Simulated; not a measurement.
# Yb4Zn4Br6, r2SCAN: a self-consistent calculation at fixed positions

Program: an electronic-structure code (development build), plane waves with its own PAW datasets. The cell is a known structure type with other elements put in, at an estimated volume. It was generated, and needn't be a real material.

## Input

Lengths are in Å, energies in eV and positions fractional. Keys for the starting density, mixing and convergence are left out.

```yaml
crystal:
  lattice:
    - [0.0, 4.37115735, 0.0]
    - [8.23482959, -2.18557918, 0.0]
    - [-0.97665341, 2.18557918, -9.79992005]
  atoms:
    - { symbol: Yb, position: [0.26674, 0.86919, 0.33571] }
    - { symbol: Yb, position: [0.73326, 0.13081, 0.66429] }
    - { symbol: Yb, position: [0.39395, 0.73768, 0.94978] }
    - { symbol: Yb, position: [0.60605, 0.26232, 0.05022] }
    - { symbol: Zn, position: [0.04012, 0.76594, 0.6857] }
    - { symbol: Zn, position: [0.95988, 0.23406, 0.3143] }
    - { symbol: Zn, position: [0.41019, 0.47324, 0.65286] }
    - { symbol: Zn, position: [0.58981, 0.52676, 0.34714] }
    - { symbol: Br, position: [0.07743, 0.02999, 0.87513] }
    - { symbol: Br, position: [0.92257, 0.97001, 0.12487] }
    - { symbol: Br, position: [0.15341, 0.50649, 0.19967] }
    - { symbol: Br, position: [0.84659, 0.49351, 0.80033] }
    - { symbol: Br, position: [0.38709, 0.2341, 0.45992] }
    - { symbol: Br, position: [0.61291, 0.7659, 0.54008] }
kpoints:
  mp_grid: { grid: [4, 3, 2], shift: [0.5, 0.0, 0.5] }
magnetization:
  spin_polarized: false
scf:
  occupations: { method: fermi_dirac }
  lower_state_search: standard
hamiltonian:
  pseudopotentials: { kind: paw }
  xc: r2scan
basis:
  ecutwfc: 500
```

## Result

- Free energy: -85285.9487 eV per cell, -6091.8535 eV per atom (its zero depends on the PAW datasets)
- Energy extrapolated to zero smearing: -85285.8378 eV per cell
- Valence electrons: 186
- k-points at the start of the run: 12
- Spin: not polarised

Electrons near each atom are the smooth valence density's integral over a sphere (radii in Å: Yb 1.40, Zn 1.40, Br 1.40). The spheres may overlap, only waves up to 11 Å⁻¹ are summed, and the values aren't ionic charges.

| Atom | Electrons |
|---|---|
| Yb 1 | 21.99 |
| Yb 2 | 21.99 |
| Yb 3 | 21.97 |
| Yb 4 | 21.97 |
| Zn 5 | 11.27 |
| Zn 6 | 11.27 |
| Zn 7 | 11.25 |
| Zn 8 | 11.25 |
| Br 9 | 6.21 |
| Br 10 | 6.21 |
| Br 11 | 6.20 |
| Br 12 | 6.20 |
| Br 13 | 6.21 |
| Br 14 | 6.21 |

Long-wave Fourier components of the smooth valence density, as its integral over the cell times exp(-iG·r), in electrons:

| h k l | d, Å | Re | Im |
|---|---|---|---|
| 0 0 1 | 9.800 | -1.61 | 0.00 |
| 0 1 0 | 8.194 | 8.05 | 0.00 |
| 0 1 -1 | 6.617 | 0.72 | 0.00 |
| 0 1 1 | 6.000 | -7.52 | 0.00 |
| 0 0 2 | 4.900 | -7.32 | 0.00 |
| 0 1 -2 | 4.402 | 29.2 | 0.00 |
| 1 0 0 | 4.151 | -25.6 | 0.00 |
| 1 -1 1 | 4.151 | -25.6 | 0.00 |
| 1 0 1 | 4.107 | -28.5 | 0.00 |
| 1 -1 0 | 4.107 | -28.5 | 0.00 |
| 0 2 0 | 4.097 | -33.0 | 0.00 |
| 0 1 2 | 4.033 | -31.7 | 0.00 |
| 0 2 -1 | 3.921 | -47.2 | 0.00 |
| 0 2 1 | 3.653 | 4.22 | 0.00 |

This state isn't known to be the ground state.
